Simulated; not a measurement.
# Pb2I2F2, a composed functional: a self-consistent calculation at fixed positions

Program: an electronic-structure code (development build), plane waves with its own PAW datasets. The cell matches entry 2200401 of the Crystallography Open Database, at 1.002 times its volume per atom.

## Input

Lengths are in Å, energies in eV and positions fractional. Keys for the starting density, mixing and convergence are left out.

```yaml
crystal:
  lattice:
    - [4.240989, 0.0, 0.0]
    - [0.0, 4.240989, 0.0]
    - [0.0, 0.0, 8.807454]
  atoms:
    - { symbol: Pb, position: [0.25, 0.25, 0.16392] }
    - { symbol: Pb, position: [0.75, 0.75, 0.83608] }
    - { symbol: I, position: [0.25, 0.25, 0.66297] }
    - { symbol: I, position: [0.75, 0.75, 0.33703] }
    - { symbol: F, position: [0.75, 0.25, 0.0] }
    - { symbol: F, position: [0.25, 0.75, 0.0] }
kpoints:
  mp_grid: { grid: [4, 4, 2], shift: [0.0, 0.0, 0.0] }
magnetization:
  spin_polarized: false
scf:
  occupations: { method: fermi_dirac }
  lower_state_search: "off"
hamiltonian:
  pseudopotentials: { kind: paw }
  xc: { exchange: { pbe: 0.17, rpw86: 0.83 }, correlation: pbesol }
basis:
  ecutwfc: 420
```

## Result

- Free energy: -40753.7476 eV per cell, -6792.2913 eV per atom (its zero depends on the PAW datasets)
- Energy extrapolated to zero smearing: -40753.7476 eV per cell
- Valence electrons: 76
- k-points at the start of the run: 12
- Spin: not polarised

Electrons near each atom are the smooth valence density's integral over a sphere (radii in Å: Pb 1.40, I 1.40, F 0.96). The spheres may overlap, only waves up to 11 Å⁻¹ are summed, and the values aren't ionic charges.

| Atom | Electrons |
|---|---|
| Pb 1 | 11.76 |
| Pb 2 | 11.76 |
| I 3 | 15.10 |
| I 4 | 15.10 |
| F 5 | 6.67 |
| F 6 | 6.67 |

Long-wave Fourier components of the smooth valence density, as its integral over the cell times exp(-iG·r), in electrons:

| h k l | d, Å | Re | Im |
|---|---|---|---|
| 0 0 1 | 8.807 | 10.2 | 0.00 |
| 0 0 2 | 4.404 | -8.83 | 0.00 |
| 0 1 1 | 3.821 | 5.13 | 0.00 |
| 0 1 -1 | 3.821 | -5.13 | 0.00 |
| 1 0 1 | 3.821 | 5.13 | 0.00 |
| 1 0 -1 | 3.821 | -5.13 | 0.00 |
| 0 1 2 | 3.055 | -31.6 | 0.00 |
| 0 1 -2 | 3.055 | 31.6 | 0.00 |
| 1 0 2 | 3.055 | -31.6 | 0.00 |
| 1 0 -2 | 3.055 | 31.6 | 0.00 |
| 1 1 0 | 2.999 | -24.0 | 0.00 |
| 1 -1 0 | 2.999 | 24.0 | 0.00 |
| 0 0 3 | 2.936 | 16.0 | 0.00 |
| 1 1 1 | 2.839 | 13.5 | 0.00 |

This state isn't known to be the ground state.
